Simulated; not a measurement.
# TlSe2Ir2, r2SCAN: a self-consistent calculation at fixed positions

Program: an electronic-structure code (development build), plane waves with its own PAW datasets. The cell is a known structure type with other elements put in, at an estimated volume. It was generated, and needn't be a real material.

## Input

Lengths are in Å, energies in eV and positions fractional. Keys for the starting density, mixing and convergence are left out.

```yaml
crystal:
  lattice:
    - [0.0, 3.969664, 0.0]
    - [3.969664, 0.0, 0.0]
    - [1.984832, 1.984832, -6.962557]
  atoms:
    - { symbol: Tl, position: [0.0, 0.0, 0.0] }
    - { symbol: Se, position: [0.3537, 0.3537, 0.2926] }
    - { symbol: Se, position: [0.6463, 0.6463, 0.7074] }
    - { symbol: Ir, position: [0.75, 0.25, 0.5] }
    - { symbol: Ir, position: [0.25, 0.75, 0.5] }
kpoints:
  mp_grid: { grid: [5, 5, 3], shift: [0.0, 0.0, 0.0] }
magnetization:
  spin_polarized: false
scf:
  occupations: { method: methfessel_paxton, width: 0.1203 }
  lower_state_search: "off"
hamiltonian:
  pseudopotentials: { kind: paw }
  xc: r2scan
basis:
  ecutwfc: 500
```

## Result

- Free energy: -46311.8630 eV per cell, -9262.3726 eV per atom (its zero depends on the PAW datasets)
- Energy extrapolated to zero smearing: -46311.8626 eV per cell
- Valence electrons: 79
- k-points at the start of the run: 24
- Spin: not polarised

Electrons near each atom are the smooth valence density's integral over a sphere (radii in Å: Tl 1.40, Se 1.40, Ir 1.40). The spheres may overlap, only waves up to 11 Å⁻¹ are summed, and the values aren't ionic charges.

| Atom | Electrons |
|---|---|
| Tl 1 | 11.14 |
| Se 2 | 15.35 |
| Se 3 | 15.35 |
| Ir 4 | 16.21 |
| Ir 5 | 16.21 |

Long-wave Fourier components of the smooth valence density, as its integral over the cell times exp(-iG·r), in electrons:

| h k l | d, Å | Re | Im |
|---|---|---|---|
| 0 0 1 | 6.963 | -27.0 | 0.00 |
| 0 1 0 | 3.818 | -6.45 | 0.00 |
| 0 1 1 | 3.818 | -6.45 | 0.00 |
| 1 0 0 | 3.818 | -6.45 | 0.00 |
| 1 0 1 | 3.818 | -6.45 | 0.00 |
| 0 0 2 | 3.481 | 10.3 | 0.00 |
| 0 1 2 | 3.017 | 27.0 | 0.00 |
| 0 1 -1 | 3.017 | 27.0 | 0.00 |
| 1 0 2 | 3.017 | 27.0 | 0.00 |
| 1 0 -1 | 3.017 | 27.0 | 0.00 |
| 1 1 1 | 2.807 | 8.52 | 0.00 |
| 1 -1 0 | 2.807 | 8.52 | 0.00 |
| 1 1 0 | 2.603 | 17.8 | 0.00 |
| 1 1 2 | 2.603 | 17.8 | 0.00 |

This state isn't known to be the ground state.
